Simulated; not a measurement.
# Ta2Ba2Y2Se6, PBE with spin-orbit coupling: a self-consistent calculation at fixed positions

Program: an electronic-structure code (development build), plane waves with its own PAW datasets. The cell is a known structure type with other elements put in, at an estimated volume. It was generated, and needn't be a real material.

## Input

Lengths are in Å, energies in eV and positions fractional. Keys for the starting density, mixing and convergence are left out.

```yaml
crystal:
  lattice:
    - [4.056951, 0.0, 0.0]
    - [2.028476, -7.608825, 0.0]
    - [0.0, 0.0, -10.565598]
  atoms:
    - { symbol: Ta, position: [0.45284, 0.09432, 0.75] }
    - { symbol: Ta, position: [0.54716, 0.90568, 0.25] }
    - { symbol: Ba, position: [0.74367, 0.51266, 0.75] }
    - { symbol: Ba, position: [0.25633, 0.48734, 0.25] }
    - { symbol: "Y", position: [0.0, 0.0, 0.0] }
    - { symbol: "Y", position: [0.0, 0.0, 0.5] }
    - { symbol: Se, position: [0.3784, 0.2432, 0.95839] }
    - { symbol: Se, position: [0.6216, 0.7568, 0.45839] }
    - { symbol: Se, position: [0.6216, 0.7568, 0.04161] }
    - { symbol: Se, position: [0.3784, 0.2432, 0.54161] }
    - { symbol: Se, position: [0.06009, 0.87982, 0.75] }
    - { symbol: Se, position: [0.93991, 0.12018, 0.25] }
kpoints:
  mp_grid: { grid: [5, 3, 2], shift: [0.0, 0.5, 0.0] }
magnetization:
  noncollinear: true
  spin_orbit: true
scf:
  occupations: { method: fermi_dirac }
hamiltonian:
  pseudopotentials: { kind: paw_fr }
  xc: pbe
basis:
  ecutwfc: 420
```

## Result

- Free energy: -72346.7937 eV per cell, -6028.8995 eV per atom (its zero depends on the PAW datasets)
- Energy extrapolated to zero smearing: -72346.6865 eV per cell
- Valence electrons: 164
- k-points at the start of the run: 16
- Spin: spinor wavefunctions, with every site's spin moment under 0.01 μB

Electrons near each atom are the smooth valence density's integral over a sphere (radii in Å: Ta 1.40, Ba 1.40, Y 1.40, Se 1.40). The spheres may overlap, only waves up to 11 Å⁻¹ are summed, and the values aren't ionic charges.

| Atom | Electrons |
|---|---|
| Ta 1 | 11.27 |
| Ta 2 | 11.27 |
| Ba 3 | 7.34 |
| Ba 4 | 7.34 |
| Y 5 | 9.05 |
| Y 6 | 9.05 |
| Se 7 | 15.21 |
| Se 8 | 15.21 |
| Se 9 | 15.21 |
| Se 10 | 15.21 |
| Se 11 | 15.24 |
| Se 12 | 15.24 |

Long-wave Fourier components of the smooth valence density, as its integral over the cell times exp(-iG·r), in electrons:

| h k l | d, Å | Re | Im |
|---|---|---|---|
| 0 1 0 | 7.609 | 46.4 | 0.00 |
| 0 1 1 | 6.174 | 6.15 | 0.00 |
| 0 1 -1 | 6.174 | -6.15 | 0.00 |
| 0 0 2 | 5.283 | 3.46 | 0.00 |
| 0 1 2 | 4.339 | -6.35 | 0.00 |
| 0 1 -2 | 4.339 | -6.35 | 0.00 |
| 1 0 0 | 3.920 | -15.9 | 0.00 |
| 1 1 0 | 3.920 | -15.9 | 0.00 |
| 0 2 0 | 3.804 | -19.2 | 0.00 |
| 1 0 1 | 3.675 | 13.2 | 0.00 |
| 1 0 -1 | 3.675 | -13.2 | 0.00 |
| 1 1 1 | 3.675 | -13.2 | 0.00 |
| 1 1 -1 | 3.675 | 13.2 | 0.00 |
| 0 2 1 | 3.579 | -7.10 | 0.00 |

This state isn't known to be the ground state.
